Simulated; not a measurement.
# Ga2B2Li2, PBE: a self-consistent calculation at fixed positions

Program: an electronic-structure code (development build), plane waves with its own PAW datasets. The cell is a known structure type with other elements put in, at an estimated volume. It was generated, and needn't be a real material.

## Input

Lengths are in Å, energies in eV and positions fractional. Keys for the starting density, mixing and convergence are left out.

```yaml
crystal:
  lattice:
    - [3.872936, 0.0, 0.0]
    - [-1.936468, 3.354065, 0.0]
    - [0.0, 0.0, 6.292246]
  atoms:
    - { symbol: Ga, position: [0.3333, 0.6667, 0.059] }
    - { symbol: Ga, position: [0.6666, 0.3333, 0.559] }
    - { symbol: B, position: [0.3333, 0.6667, 0.444] }
    - { symbol: B, position: [0.6666, 0.3333, 0.944] }
    - { symbol: Li, position: [0.0, 0.0, 0.247] }
    - { symbol: Li, position: [0.0, 0.0, 0.747] }
kpoints:
  mp_grid: { grid: [5, 5, 3], shift: [0.0, 0.0, 0.0] }
magnetization:
  spin_polarized: false
scf:
  occupations: { method: fermi_dirac }
  lower_state_search: "off"
hamiltonian:
  pseudopotentials: { kind: paw }
  xc: pbe
basis:
  ecutwfc: 420
```

## Result

- Free energy: -8285.7044 eV per cell, -1380.9507 eV per atom (its zero depends on the PAW datasets)
- Energy extrapolated to zero smearing: -8285.6588 eV per cell
- Valence electrons: 38
- k-points at the start of the run: 24
- Spin: not polarised

Electrons near each atom are the smooth valence density's integral over a sphere (radii in Å: Ga 1.40, B 1.15, Li 1.40). The spheres may overlap, only waves up to 11 Å⁻¹ are summed, and the values aren't ionic charges.

| Atom | Electrons |
|---|---|
| Ga 1 | 12.09 |
| Ga 2 | 12.09 |
| B 3 | 2.47 |
| B 4 | 2.47 |
| Li 5 | 2.89 |
| Li 6 | 2.89 |

Long-wave Fourier components of the smooth valence density, as its integral over the cell times exp(-iG·r), in electrons:

| h k l | d, Å | Re | Im |
|---|---|---|---|
| 0 1 0 | 3.354 | -7.27 | 0.00 |
| 1 0 0 | 3.354 | -7.27 | 0.00 |
| 1 -1 0 | 3.354 | -7.27 | 0.00 |
| 0 0 2 | 3.146 | 12.1 | -10.8 |
| 0 1 1 | 2.960 | 6.44 | 12.4 |
| 0 1 -1 | 2.960 | -6.44 | 12.4 |
| 1 0 1 | 2.960 | -6.43 | -12.4 |
| 1 0 -1 | 2.960 | 6.44 | -12.4 |
| 1 -1 1 | 2.960 | 6.43 | 12.4 |
| 1 -1 -1 | 2.960 | -6.44 | 12.4 |
| 0 1 2 | 2.295 | -9.33 | 4.63 |
| 0 1 -2 | 2.295 | -9.33 | -4.63 |
| 1 0 2 | 2.295 | -9.34 | 4.63 |
| 1 0 -2 | 2.295 | -9.34 | -4.63 |

This state isn't known to be the ground state.
